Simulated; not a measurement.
# Lu, BLYP: a self-consistent calculation at fixed positions

Program: an electronic-structure code (development build), plane waves with its own PAW datasets. The cell is a known structure type with other elements put in, then strained and with its atoms displaced. It was generated, and needn't be a real material.

## Input

Lengths are in Å, energies in eV and positions fractional. Keys for the starting density, mixing and convergence are left out.

```yaml
crystal:
  lattice:
    - [-1.746641, 1.732212, 1.780453]
    - [1.73317, -1.711625, 1.746395]
    - [1.752939, 1.717923, -1.759866]
  atoms:
    - { symbol: Lu, position: [0.002853, 0.050623, 0.989094] }
kpoints:
  mp_grid: { grid: [7, 7, 7], shift: [0.0, 0.5, 0.0] }
magnetization:
  spin_polarized: false
scf:
  occupations: { method: fermi_dirac }
  lower_state_search: "off"
hamiltonian:
  pseudopotentials: { kind: paw }
  xc: blyp
basis:
  ecutwfc: 420
```

## Result

- Free energy: -14755.2076 eV per cell, -14755.2076 eV per atom (its zero depends on the PAW datasets)
- Energy extrapolated to zero smearing: -14755.1784 eV per cell
- Valence electrons: 25
- k-points at the start of the run: 172
- Spin: not polarised

Electrons near each atom are the smooth valence density's integral over a sphere (radii in Å: Lu 1.40). The spheres may overlap, only waves up to 11 Å⁻¹ are summed, and the values aren't ionic charges.

| Atom | Electrons |
|---|---|
| Lu 1 | 23.28 |

Long-wave Fourier components of the smooth valence density, as its integral over the cell times exp(-iG·r), in electrons:

| h k l | d, Å | Re | Im |
|---|---|---|---|
| 1 0 -1 | 2.489 | 15.1 | -1.31 |
| 1 0 0 | 2.481 | 15.1 | -0.27 |
| 0 1 0 | 2.470 | 14.3 | -4.72 |
| 0 0 1 | 2.457 | 15.0 | 1.03 |
| 0 1 -1 | 2.452 | 13.9 | -5.66 |
| 1 -1 0 | 2.448 | 14.3 | 4.43 |
| 1 1 -1 | 1.763 | 10.0 | -4.29 |
| 1 -1 -1 | 1.743 | 10.5 | 2.47 |
| 1 -1 1 | 1.725 | 9.89 | 3.82 |
| 2 0 -1 | 1.440 | 7.88 | -0.83 |
| 1 1 0 | 1.435 | 7.43 | -2.59 |
| 1 1 -2 | 1.431 | 6.97 | -3.57 |
| 2 -1 -1 | 1.428 | 7.62 | 1.65 |
| 1 0 -2 | 1.426 | 7.68 | -1.20 |

This state isn't known to be the ground state.
